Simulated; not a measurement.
# Se8Cu3La4, r2SCAN: a self-consistent calculation at fixed positions

Program: an electronic-structure code (development build), plane waves with its own PAW datasets. The cell is a crystal's, with a point defect. It was generated, and needn't be a real material.

## Input

Lengths are in Å, energies in eV and positions fractional. Keys for the starting density, mixing and convergence are left out.

```yaml
crystal:
  lattice:
    - [6.442994, 0.040818, 0.20177]
    - [0.045305, 7.326572, -0.222365]
    - [-0.664127, -0.216053, 6.930083]
  atoms:
    - { symbol: Se, position: [0.11436, 0.411655, 0.296802] }
    - { symbol: Se, position: [0.891254, 0.897965, 0.218254] }
    - { symbol: Se, position: [0.917658, 0.602645, 0.738772] }
    - { symbol: Se, position: [0.086099, 0.126364, 0.807071] }
    - { symbol: Se, position: [0.557423, 0.269469, 0.981051] }
    - { symbol: Se, position: [0.420761, 0.776985, 0.506656] }
    - { symbol: Se, position: [0.417848, 0.717629, 0.020671] }
    - { symbol: Se, position: [0.59504, 0.200241, 0.487798] }
    - { symbol: Cu, position: [0.056312, 0.656814, 0.037446], spin: 1.0 }
    - { symbol: Cu, position: [0.903678, 0.345834, 0.913961], spin: 1.0 }
    - { symbol: Cu, position: [0.089247, 0.817895, 0.55231], spin: 1.0 }
    - { symbol: La, position: [0.311079, 0.043442, 0.187306] }
    - { symbol: La, position: [0.714017, 0.544055, 0.326646] }
    - { symbol: La, position: [0.703493, 0.954037, 0.811111] }
    - { symbol: La, position: [0.30231, 0.456417, 0.719395] }
kpoints:
  mp_grid: { grid: [3, 3, 3], shift: [0.0, 0.5, 0.0] }
magnetization:
  spin_polarized: true
scf:
  occupations: { method: fermi_dirac, width: 0.0802 }
hamiltonian:
  pseudopotentials: { kind: paw }
  xc: r2scan
basis:
  ecutwfc: 500
```

## Result

- Free energy: -88797.6532 eV per cell, -5919.8435 eV per atom (its zero depends on the PAW datasets)
- Energy extrapolated to zero smearing: -88797.5783 eV per cell
- Valence electrons: 229
- k-points at the start of the run: 14
- Spin: collinear, with every site's spin moment under 0.01 μB

Electrons near each atom are the smooth valence density's integral over a sphere (radii in Å: Se 1.40, Cu 1.40, La 1.40). The spheres may overlap, only waves up to 11 Å⁻¹ are summed, and the values aren't ionic charges.

| Atom | Electrons |
|---|---|
| Se 1 | 15.13 |
| Se 2 | 15.16 |
| Se 3 | 15.49 |
| Se 4 | 15.44 |
| Se 5 | 15.38 |
| Se 6 | 15.38 |
| Se 7 | 15.35 |
| Se 8 | 15.18 |
| Cu 9 | 18.92 |
| Cu 10 | 19.02 |
| Cu 11 | 18.64 |
| La 12 | 8.28 |
| La 13 | 8.25 |
| La 14 | 8.32 |
| La 15 | 8.37 |

Long-wave Fourier components of the smooth valence density, as its integral over the cell times exp(-iG·r), in electrons:

| h k l | d, Å | Re | Im |
|---|---|---|---|
| 0 1 0 | 7.316 | -12.6 | 16.3 |
| 0 0 1 | 6.938 | 19.3 | 10.9 |
| 1 0 0 | 6.433 | 32.2 | -6.55 |
| 0 1 -1 | 5.195 | -24.9 | -11.6 |
| 0 1 1 | 4.887 | -6.20 | -17.0 |
| 1 0 -1 | 4.875 | 18.4 | -3.26 |
| 1 1 0 | 4.849 | 5.35 | 15.2 |
| 1 -1 0 | 4.813 | -34.5 | -14.4 |
| 1 0 1 | 4.574 | 10.4 | 18.0 |
| 1 1 -1 | 4.151 | -17.9 | -11.4 |
| 1 -1 -1 | 3.968 | -8.96 | 14.1 |
| 1 -1 1 | 3.941 | -3.64 | 2.36 |
| 1 1 1 | 3.819 | 6.49 | -1.57 |
| 0 2 0 | 3.658 | -36.7 | 5.79 |

This state isn't known to be the ground state.
